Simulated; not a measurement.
# Mo, a composed functional: a self-consistent calculation at fixed positions

Program: an electronic-structure code (development build), plane waves with its own PAW datasets. The cell matches entry 9008474 of the Crystallography Open Database, at 0.973 times its volume per atom.

## Input

Lengths are in Å, energies in eV and positions fractional. Keys for the starting density, mixing and convergence are left out.

```yaml
crystal:
  lattice:
    - [0.0, 2.06117988, 2.06117988]
    - [2.06117988, 0.0, 2.06117988]
    - [2.06117988, 2.06117988, 0.0]
  atoms:
    - { symbol: Mo, position: [0.0, 0.0, 0.0] }
kpoints:
  mp_grid: { grid: [7, 7, 7], shift: [0.0, 0.0, 0.0] }
magnetization:
  spin_polarized: false
scf:
  occupations: { method: gaussian, width: 0.1531 }
  lower_state_search: "off"
hamiltonian:
  pseudopotentials: { kind: paw }
  xc: { exchange: { rpbe: 0.34, rpw86: 0.66 }, correlation: pbe }
basis:
  ecutwfc: 420
```

## Result

- Free energy: -4984.9122 eV per cell, -4984.9122 eV per atom (its zero depends on the PAW datasets)
- Energy extrapolated to zero smearing: -4984.8957 eV per cell
- Valence electrons: 14
- k-points at the start of the run: 20
- Spin: not polarised

Electrons near each atom are the smooth valence density's integral over a sphere (radii in Å: Mo 1.40). The spheres may overlap, only waves up to 11 Å⁻¹ are summed, and the values aren't ionic charges.

| Atom | Electrons |
|---|---|
| Mo 1 | 12.59 |

Long-wave Fourier components of the smooth valence density, as its integral over the cell times exp(-iG·r), in electrons:

| h k l | d, Å | Re | Im |
|---|---|---|---|
| 0 0 1 | 2.380 | 5.74 | 0.00 |
| 0 1 0 | 2.380 | 5.74 | 0.00 |
| 1 0 0 | 2.380 | 5.74 | 0.00 |
| 1 1 1 | 2.380 | 5.74 | 0.00 |
| 0 1 1 | 2.061 | 4.55 | 0.00 |
| 1 0 1 | 2.061 | 4.55 | 0.00 |
| 1 1 0 | 2.061 | 4.55 | 0.00 |
| 0 1 -1 | 1.458 | 2.07 | 0.00 |
| 1 0 -1 | 1.458 | 2.07 | 0.00 |
| 1 1 2 | 1.458 | 2.07 | 0.00 |
| 1 2 1 | 1.458 | 2.07 | 0.00 |
| 1 -1 0 | 1.458 | 2.07 | 0.00 |
| 2 1 1 | 1.458 | 2.07 | 0.00 |
| 0 1 2 | 1.243 | 1.04 | 0.00 |

This state isn't known to be the ground state.
